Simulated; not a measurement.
# Cu2Ba2Te6Y2, PBE: a self-consistent calculation at fixed positions

Program: an electronic-structure code (development build), plane waves with its own PAW datasets. The cell matches entry 1522271 of the Crystallography Open Database, at 1.005 times its volume per atom.

## Input

Lengths are in Å, energies in eV and positions fractional. Keys for the starting density, mixing and convergence are left out.

```yaml
crystal:
  lattice:
    - [4.407934, 0.0, 0.0]
    - [2.203967, -7.364585, 0.0]
    - [0.0, 0.0, -11.304784]
  atoms:
    - { symbol: Cu, position: [0.4673, 0.0654, 0.75] }
    - { symbol: Cu, position: [0.5327, 0.9346, 0.25] }
    - { symbol: Ba, position: [0.74997, 0.50006, 0.75] }
    - { symbol: Ba, position: [0.25003, 0.49994, 0.25] }
    - { symbol: Te, position: [0.3622, 0.2756, 0.94085] }
    - { symbol: Te, position: [0.6378, 0.7244, 0.44085] }
    - { symbol: Te, position: [0.6378, 0.7244, 0.05915] }
    - { symbol: Te, position: [0.3622, 0.2756, 0.55915] }
    - { symbol: "Y", position: [0.0, 0.0, 0.0] }
    - { symbol: "Y", position: [0.0, 0.0, 0.5] }
    - { symbol: Te, position: [0.07094, 0.85812, 0.75] }
    - { symbol: Te, position: [0.92906, 0.14188, 0.25] }
kpoints:
  mp_grid: { grid: [4, 3, 2], shift: [0.0, 0.0, 0.5] }
magnetization:
  spin_polarized: false
scf:
  occupations: { method: fermi_dirac }
  lower_state_search: "off"
hamiltonian:
  pseudopotentials: { kind: paw }
  xc: pbe
basis:
  ecutwfc: 420
```

## Result

- Free energy: -74741.6273 eV per cell, -6228.4689 eV per atom (its zero depends on the PAW datasets)
- Energy extrapolated to zero smearing: -74741.6243 eV per cell
- Valence electrons: 176
- k-points at the start of the run: 7
- Spin: not polarised

Electrons near each atom are the smooth valence density's integral over a sphere (radii in Å: Cu 1.40, Ba 1.40, Te 1.40, Y 1.40). The spheres may overlap, only waves up to 11 Å⁻¹ are summed, and the values aren't ionic charges.

| Atom | Electrons |
|---|---|
| Cu 1 | 18.45 |
| Cu 2 | 18.45 |
| Ba 3 | 7.35 |
| Ba 4 | 7.35 |
| Te 5 | 14.23 |
| Te 6 | 14.23 |
| Te 7 | 14.23 |
| Te 8 | 14.23 |
| Y 9 | 8.82 |
| Y 10 | 8.82 |
| Te 11 | 14.28 |
| Te 12 | 14.28 |

Long-wave Fourier components of the smooth valence density, as its integral over the cell times exp(-iG·r), in electrons:

| h k l | d, Å | Re | Im |
|---|---|---|---|
| 0 1 0 | 7.365 | 44.7 | 0.00 |
| 0 1 1 | 6.171 | 12.5 | 0.00 |
| 0 1 -1 | 6.171 | -12.5 | 0.00 |
| 0 0 2 | 5.652 | -19.0 | 0.00 |
| 0 1 2 | 4.484 | -25.5 | 0.00 |
| 0 1 -2 | 4.484 | -25.5 | 0.00 |
| 1 0 0 | 4.223 | -27.4 | 0.00 |
| 1 1 0 | 4.223 | -27.4 | 0.00 |
| 1 0 1 | 3.956 | 19.2 | 0.00 |
| 1 0 -1 | 3.956 | -19.2 | 0.00 |
| 1 1 1 | 3.956 | -19.2 | 0.00 |
| 1 1 -1 | 3.956 | 19.2 | 0.00 |
| 0 2 0 | 3.682 | -3.09 | 0.00 |
| 0 2 1 | 3.501 | -3.10 | 0.00 |

This state isn't known to be the ground state.
